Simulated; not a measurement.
# Ba2Zn2Rh2B2, PBE: a self-consistent calculation at fixed positions

Program: an electronic-structure code (development build), plane waves with its own PAW datasets. The cell is a known structure type with other elements put in, at an estimated volume. It was generated, and needn't be a real material.

## Input

Lengths are in Å, energies in eV and positions fractional. Keys for the starting density, mixing and convergence are left out.

```yaml
crystal:
  lattice:
    - [3.862236, 0.0, 0.0]
    - [1.931118, -6.265374, 0.0]
    - [0.0, 0.0, -5.963611]
  atoms:
    - { symbol: Ba, position: [0.39205, 0.2159, 0.75] }
    - { symbol: Ba, position: [0.60795, 0.7841, 0.25] }
    - { symbol: Zn, position: [0.09778, 0.80444, 0.75] }
    - { symbol: Zn, position: [0.90222, 0.19556, 0.25] }
    - { symbol: Rh, position: [0.69394, 0.61212, 0.75] }
    - { symbol: Rh, position: [0.30606, 0.38788, 0.25] }
    - { symbol: B, position: [0.0, 0.0, 0.0] }
    - { symbol: B, position: [0.0, 0.0, 0.5] }
kpoints:
  mp_grid: { grid: [5, 3, 3], shift: [0.5, 0.0, 0.0] }
magnetization:
  spin_polarized: false
scf:
  occupations: { method: fermi_dirac }
  lower_state_search: "off"
hamiltonian:
  pseudopotentials: { kind: paw }
  xc: pbe
basis:
  ecutwfc: 420
```

## Result

- Free energy: -31647.1427 eV per cell, -3955.8928 eV per atom (its zero depends on the PAW datasets)
- Energy extrapolated to zero smearing: -31647.0223 eV per cell
- Valence electrons: 84
- k-points at the start of the run: 16
- Spin: not polarised

Electrons near each atom are the smooth valence density's integral over a sphere (radii in Å: Ba 1.40, Zn 1.40, Rh 1.40, B 1.15). The spheres may overlap, only waves up to 11 Å⁻¹ are summed, and the values aren't ionic charges.

| Atom | Electrons |
|---|---|
| Ba 1 | 7.54 |
| Ba 2 | 7.54 |
| Zn 3 | 12.29 |
| Zn 4 | 12.29 |
| Rh 5 | 16.27 |
| Rh 6 | 16.27 |
| B 7 | 2.76 |
| B 8 | 2.76 |

Long-wave Fourier components of the smooth valence density, as its integral over the cell times exp(-iG·r), in electrons:

| h k l | d, Å | Re | Im |
|---|---|---|---|
| 0 1 0 | 6.265 | -7.58 | 0.00 |
| 0 1 1 | 4.320 | -25.1 | 0.00 |
| 0 1 -1 | 4.320 | 25.1 | 0.00 |
| 1 0 0 | 3.691 | 2.81 | 0.00 |
| 1 1 0 | 3.691 | 2.81 | 0.00 |
| 1 0 1 | 3.138 | -6.32 | 0.00 |
| 1 0 -1 | 3.138 | 6.32 | 0.00 |
| 1 1 1 | 3.138 | 6.32 | 0.00 |
| 1 1 -1 | 3.138 | -6.32 | 0.00 |
| 0 2 0 | 3.133 | -13.7 | 0.00 |
| 0 0 2 | 2.982 | -42.1 | 0.00 |
| 1 2 0 | 2.836 | 18.7 | 0.00 |
| 1 -1 0 | 2.836 | 18.7 | 0.00 |
| 0 2 1 | 2.773 | 12.1 | 0.00 |

This state isn't known to be the ground state.
